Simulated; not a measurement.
# SmB2Pd6, PBE: a self-consistent calculation at fixed positions

Program: an electronic-structure code (development build), plane waves with its own PAW datasets. The cell is a crystal's, with a point defect. It was generated, and needn't be a real material.

## Input

Lengths are in Å, energies in eV and positions fractional. Keys for the starting density, mixing and convergence are left out.

```yaml
crystal:
  lattice:
    - [8.463388, 0.177059, 0.026533]
    - [0.08853, 4.130384, 0.059586]
    - [0.013267, 0.059586, 4.1012]
  atoms:
    - { symbol: Sm, position: [0.497707, 0.980678, 0.972597] }
    - { symbol: B, position: [0.249041, 0.468492, 0.495372] }
    - { symbol: B, position: [0.756876, 0.482955, 0.502896] }
    - { symbol: Pd, position: [0.998927, 0.470517, 0.499381] }
    - { symbol: Pd, position: [0.499799, 0.492807, 0.479012] }
    - { symbol: Pd, position: [0.255248, 0.999901, 0.495809] }
    - { symbol: Pd, position: [0.759619, 0.006118, 0.522662] }
    - { symbol: Pd, position: [0.251764, 0.504519, 0.972537] }
    - { symbol: Pd, position: [0.727473, 0.522919, 0.018692] }
kpoints:
  mp_grid: { grid: [2, 4, 5], shift: [0.5, 0.0, 0.5] }
magnetization:
  spin_polarized: false
scf:
  occupations: { method: fermi_dirac }
  lower_state_search: "off"
hamiltonian:
  pseudopotentials: { kind: paw }
  xc: pbe
basis:
  ecutwfc: 420
```

## Result

- Free energy: -50390.7888 eV per cell, -5598.9765 eV per atom (its zero depends on the PAW datasets)
- Energy extrapolated to zero smearing: -50390.3588 eV per cell
- Valence electrons: 130
- k-points at the start of the run: 20
- Spin: not polarised

Electrons near each atom are the smooth valence density's integral over a sphere (radii in Å: Sm 1.40, B 1.15, Pd 1.40). The spheres may overlap, only waves up to 11 Å⁻¹ are summed, and the values aren't ionic charges.

| Atom | Electrons |
|---|---|
| Sm 1 | 13.94 |
| B 2 | 3.49 |
| B 3 | 3.44 |
| Pd 4 | 17.34 |
| Pd 5 | 17.62 |
| Pd 6 | 17.58 |
| Pd 7 | 17.52 |
| Pd 8 | 17.56 |
| Pd 9 | 17.60 |

Long-wave Fourier components of the smooth valence density, as its integral over the cell times exp(-iG·r), in electrons:

| h k l | d, Å | Re | Im |
|---|---|---|---|
| 1 0 0 | 8.458 | -16.4 | -0.31 |
| 2 0 0 | 4.229 | -20.4 | -0.29 |
| 0 1 0 | 4.126 | -20.6 | -0.61 |
| 0 0 1 | 4.100 | -21.0 | 2.39 |
| 1 1 0 | 3.772 | -8.99 | -3.48 |
| 1 0 1 | 3.697 | -11.2 | 0.15 |
| 1 0 -1 | 3.681 | -14.3 | -0.35 |
| 1 -1 0 | 3.648 | -6.49 | 3.41 |
| 2 1 0 | 3.018 | -11.8 | 2.45 |
| 2 0 1 | 2.952 | -12.0 | -7.18 |
| 0 1 1 | 2.951 | -11.8 | 10.2 |
| 2 0 -1 | 2.936 | -10.6 | -3.01 |
| 2 -1 0 | 2.893 | -12.6 | 7.48 |
| 0 1 -1 | 2.867 | -11.6 | 2.71 |

This state isn't known to be the ground state.
